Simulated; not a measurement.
# HfLi2F6, PBE: a self-consistent calculation at fixed positions

Program: an electronic-structure code (development build), plane waves with its own PAW datasets. The cell is disordered. It was generated, and needn't be a real material.

## Input

Lengths are in Å, energies in eV and positions fractional. Keys for the starting density, mixing and convergence are left out.

```yaml
crystal:
  lattice:
    - [4.633515, -0.446932, -0.130937]
    - [0.036486, 4.807245, 0.289667]
    - [0.218709, 0.345677, 4.606724]
  atoms:
    - { symbol: Hf, position: [0.167756, 0.568539, 0.40769] }
    - { symbol: Li, position: [0.542659, 0.332149, 0.988912] }
    - { symbol: Li, position: [0.600302, 0.866427, 0.760669] }
    - { symbol: F, position: [0.0601, 0.845934, 0.860996] }
    - { symbol: F, position: [0.690662, 0.281035, 0.50114] }
    - { symbol: F, position: [0.155034, 0.060365, 0.140423] }
    - { symbol: F, position: [0.948508, 0.180753, 0.855603] }
    - { symbol: F, position: [0.685915, 0.700839, 0.216083] }
    - { symbol: F, position: [0.85875, 0.978582, 0.360176] }
kpoints:
  mp_grid: { grid: [4, 4, 4], shift: [0.0, 0.5, 0.0] }
magnetization:
  spin_polarized: false
scf:
  occupations: { method: fermi_dirac }
  lower_state_search: "off"
hamiltonian:
  pseudopotentials: { kind: paw }
  xc: pbe
basis:
  ecutwfc: 420
```

## Result

- Free energy: -20971.0968 eV per cell, -2330.1219 eV per atom (its zero depends on the PAW datasets)
- Energy extrapolated to zero smearing: -20971.0293 eV per cell
- Valence electrons: 74
- k-points at the start of the run: 32
- Spin: not polarised

Electrons near each atom are the smooth valence density's integral over a sphere (radii in Å: Hf 1.40, Li 1.40, F 0.96). The spheres may overlap, only waves up to 11 Å⁻¹ are summed, and the values aren't ionic charges.

| Atom | Electrons |
|---|---|
| Hf 1 | 23.29 |
| Li 2 | 2.67 |
| Li 3 | 2.76 |
| F 4 | 6.66 |
| F 5 | 6.65 |
| F 6 | 6.73 |
| F 7 | 6.71 |
| F 8 | 6.69 |
| F 9 | 6.73 |

Long-wave Fourier components of the smooth valence density, as its integral over the cell times exp(-iG·r), in electrons:

| h k l | d, Å | Re | Im |
|---|---|---|---|
| 0 1 0 | 4.752 | -3.61 | 6.36 |
| 1 0 0 | 4.637 | 21.1 | -5.26 |
| 0 0 1 | 4.581 | -12.3 | -15.1 |
| 0 1 1 | 3.549 | 25.4 | 4.87 |
| 1 -1 0 | 3.483 | -3.14 | 9.15 |
| 1 0 1 | 3.299 | -6.24 | 2.36 |
| 1 0 -1 | 3.220 | 3.36 | 4.55 |
| 1 1 0 | 3.175 | 11.9 | 14.4 |
| 0 1 -1 | 3.094 | 8.92 | -10.6 |
| 1 -1 -1 | 2.889 | 14.3 | -8.09 |
| 1 1 1 | 2.752 | 6.14 | -14.3 |
| 1 -1 1 | 2.670 | 22.0 | -13.4 |
| 1 1 -1 | 2.487 | -5.42 | -24.8 |
| 0 2 0 | 2.376 | 3.44 | -10.1 |

This state isn't known to be the ground state.
